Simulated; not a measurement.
# CoFeCu2Ga2, a composed functional: a self-consistent calculation at fixed positions

Program: an electronic-structure code (development build), plane waves with its own PAW datasets. The cell is a stack of two films. It was generated, and needn't be a real material.

## Input

Lengths are in Å, energies in eV and positions fractional. Keys for the starting density, mixing and convergence are left out.

```yaml
crystal:
  lattice:
    - [3.042756, -0.003662, -0.003408]
    - [-0.003662, 3.01783, 0.02004]
    - [-0.011433, 0.067235, 10.138938]
  atoms:
    - { symbol: Co, position: [0.91094, 0.124282, 0.069013], spin: 0.0 }
    - { symbol: Fe, position: [0.402668, 0.60221, 0.202287], spin: -2.0 }
    - { symbol: Cu, position: [0.940815, 0.480556, 0.549324], spin: 3.57 }
    - { symbol: Cu, position: [0.915717, 0.46426, 0.895188], spin: -3.57 }
    - { symbol: Ga, position: [0.441216, 0.978181, 0.375318] }
    - { symbol: Ga, position: [0.446483, 0.999833, 0.715973] }
kpoints:
  mp_grid: { grid: [6, 6, 2], shift: [0.5, 0.0, 0.5] }
magnetization:
  spin_polarized: true
scf:
  occupations: { method: fermi_dirac, width: 0.0145 }
  lower_state_search: "off"
hamiltonian:
  pseudopotentials: { kind: paw }
  xc: { exchange: r2scan, correlation: pbesol }
basis:
  ecutwfc: 500
```

## Result

- Free energy: -30484.9235 eV per cell, -5080.8206 eV per atom (its zero depends on the PAW datasets)
- Valence electrons: 97
- Spin: collinear
- Total spin moment of the cell: about -4.6 μB

Electrons near each atom are the smooth valence density's integral over a sphere (radii in Å: Co 1.39, Fe 1.40, Cu 1.40, Ga 1.40). The spheres may overlap, only waves up to 11 Å⁻¹ are summed, and the values aren't ionic charges. The spin moments are the program's own, from other spheres that don't overlap.

| Atom | Electrons | Spin moment, μB |
|---|---|---|
| Co 1 | 16.76 | -1.92 |
| Fe 2 | 15.76 | -2.76 |
| Cu 3 | 18.37 | 0.00 |
| Cu 4 | 18.67 | -0.09 |
| Ga 5 | 12.23 | 0.03 |
| Ga 6 | 11.84 | 0.01 |

Long-wave Fourier components of the smooth valence density, as its integral over the cell times exp(-iG·r), in electrons:

| h k l | d, Å | Re | Im |
|---|---|---|---|
| 0 0 1 | 10.138 | 5.06 | -1.36 |
| 0 0 2 | 5.069 | 6.32 | -6.26 |
| 0 0 3 | 3.379 | -8.58 | 6.56 |
| 1 0 0 | 3.043 | 10.4 | 6.52 |
| 0 1 0 | 3.018 | -10.9 | -5.80 |
| 1 0 -1 | 2.916 | 20.4 | -5.98 |
| 1 0 1 | 2.913 | 2.69 | 21.4 |
| 0 1 1 | 2.903 | 5.79 | -13.2 |
| 0 1 -1 | 2.882 | -6.42 | -2.04 |
| 1 0 -2 | 2.611 | 34.5 | 20.5 |
| 0 1 2 | 2.608 | -11.6 | -14.3 |
| 1 0 2 | 2.606 | 33.3 | 13.9 |
| 0 1 -2 | 2.578 | -7.79 | -10.7 |
| 0 0 4 | 2.535 | -8.33 | -1.67 |

This state isn't known to be the ground state.
